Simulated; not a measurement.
# Pt2CdLi2, r2SCAN: a self-consistent calculation at fixed positions

Program: an electronic-structure code (development build), plane waves with its own PAW datasets. The cell is a known structure type with other elements put in, at an estimated volume. It was generated, and needn't be a real material.

## Input

Lengths are in Å, energies in eV and positions fractional. Keys for the starting density, mixing and convergence are left out.

```yaml
crystal:
  lattice:
    - [-2.015254, 2.623199, 4.060652]
    - [4.030509, 0.0, 0.0]
    - [2.015254, 2.623199, -4.060652]
  atoms:
    - { symbol: Pt, position: [0.73034, 0.5, 0.73034] }
    - { symbol: Pt, position: [0.26966, 0.5, 0.26966] }
    - { symbol: Cd, position: [0.0, 0.0, 0.0] }
    - { symbol: Li, position: [0.69995, 0.19995, 0.30005] }
    - { symbol: Li, position: [0.30005, 0.80005, 0.69995] }
kpoints:
  mp_grid: { grid: [4, 5, 4], shift: [0.5, 0.5, 0.5] }
magnetization:
  spin_polarized: false
scf:
  occupations: { method: fermi_dirac }
  lower_state_search: "off"
hamiltonian:
  pseudopotentials: { kind: paw }
  xc: r2scan
basis:
  ecutwfc: 500
```

## Result

- Free energy: -33753.1239 eV per cell, -6750.6248 eV per atom (its zero depends on the PAW datasets)
- Energy extrapolated to zero smearing: -33753.0943 eV per cell
- Valence electrons: 62
- k-points at the start of the run: 26
- Spin: not polarised

Electrons near each atom are the smooth valence density's integral over a sphere (radii in Å: Pt 1.40, Cd 1.40, Li 1.40). The spheres may overlap, only waves up to 11 Å⁻¹ are summed, and the values aren't ionic charges.

| Atom | Electrons |
|---|---|
| Pt 1 | 17.27 |
| Pt 2 | 17.27 |
| Cd 3 | 19.30 |
| Li 4 | 2.67 |
| Li 5 | 2.67 |

Long-wave Fourier components of the smooth valence density, as its integral over the cell times exp(-iG·r), in electrons:

| h k l | d, Å | Re | Im |
|---|---|---|---|
| 0 0 1 | 4.407 | 11.5 | 0.00 |
| 1 0 0 | 4.407 | 11.5 | 0.00 |
| 1 0 -1 | 4.061 | 39.6 | 0.00 |
| 1 -1 -1 | 3.610 | -9.06 | 0.00 |
| 0 1 0 | 3.610 | -9.07 | 0.00 |
| 0 1 1 | 3.196 | 13.0 | 0.00 |
| 1 -1 0 | 3.196 | 13.0 | 0.00 |
| 1 0 1 | 2.623 | -2.82 | 0.00 |
| 1 -1 -2 | 2.511 | 16.6 | 0.00 |
| 0 1 -1 | 2.511 | 16.6 | 0.00 |
| 1 1 0 | 2.511 | 16.6 | 0.00 |
| 2 -1 -1 | 2.511 | 16.6 | 0.00 |
| 1 0 -2 | 2.406 | 11.9 | 0.00 |
| 2 0 -1 | 2.406 | 11.9 | 0.00 |

This state isn't known to be the ground state.
